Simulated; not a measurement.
# Bi2O4ClDy, r2SCAN: a self-consistent calculation at fixed positions

Program: an electronic-structure code (development build), plane waves with its own PAW datasets. The cell is a known structure type with other elements put in, at an estimated volume. It was generated, and needn't be a real material.

## Input

Lengths are in Å, energies in eV and positions fractional. Keys for the starting density, mixing and convergence are left out.

```yaml
crystal:
  lattice:
    - [3.813952, 0.0, 0.0]
    - [0.0, 3.813952, 0.0]
    - [0.0, 0.0, 8.779126]
  atoms:
    - { symbol: Bi, position: [0.5, 0.5, 0.7172] }
    - { symbol: Bi, position: [0.5, 0.5, 0.2828] }
    - { symbol: O, position: [0.5, 0.0, 0.842] }
    - { symbol: O, position: [0.0, 0.5, 0.842] }
    - { symbol: O, position: [0.5, 0.0, 0.158] }
    - { symbol: O, position: [0.0, 0.5, 0.158] }
    - { symbol: Cl, position: [0.0, 0.0, 0.5] }
    - { symbol: Dy, position: [0.0, 0.0, 0.0] }
kpoints:
  mp_grid: { grid: [5, 5, 2], shift: [0.0, 0.0, 0.0] }
magnetization:
  spin_polarized: false
scf:
  occupations: { method: gaussian, width: 0.1029 }
  lower_state_search: standard
hamiltonian:
  pseudopotentials: { kind: paw }
  xc: r2scan
basis:
  ecutwfc: 500
```

## Result

- Free energy: -38800.0202 eV per cell, -4850.0025 eV per atom (its zero depends on the PAW datasets)
- Energy extrapolated to zero smearing: -38799.9800 eV per cell
- Valence electrons: 81
- k-points at the start of the run: 26 (the crystal's symmetry wasn't imposed)
- Spin: not polarised

Electrons near each atom are the smooth valence density's integral over a sphere (radii in Å: Bi 1.40, O 0.95, Cl 1.28, Dy 1.40). The spheres may overlap, only waves up to 11 Å⁻¹ are summed, and the values aren't ionic charges.

| Atom | Electrons |
|---|---|
| Bi 1 | 12.78 |
| Bi 2 | 12.78 |
| O 3 | 5.76 |
| O 4 | 5.76 |
| O 5 | 5.76 |
| O 6 | 5.76 |
| Cl 7 | 6.23 |
| Dy 8 | 17.89 |

Long-wave Fourier components of the smooth valence density, as its integral over the cell times exp(-iG·r), in electrons:

| h k l | d, Å | Re | Im |
|---|---|---|---|
| 0 0 1 | 8.779 | 19.3 | 0.00 |
| 0 0 2 | 4.390 | -7.32 | 0.00 |
| 1 0 0 | 3.814 | -0.03 | 0.00 |
| 0 1 1 | 3.498 | 13.5 | 0.00 |
| 0 1 -1 | 3.498 | 13.5 | 0.00 |
| 1 0 1 | 3.498 | 13.5 | 0.00 |
| 1 0 -1 | 3.498 | 13.5 | 0.00 |
| 0 0 3 | 2.926 | 0.23 | 0.00 |
| 0 1 2 | 2.879 | 29.3 | 0.00 |
| 0 1 -2 | 2.879 | 29.3 | 0.00 |
| 1 0 2 | 2.879 | 29.3 | 0.00 |
| 1 0 -2 | 2.879 | 29.3 | 0.00 |
| 1 1 0 | 2.697 | 11.6 | 0.00 |
| 1 -1 0 | 2.697 | 11.6 | 0.00 |

This state isn't known to be the ground state.
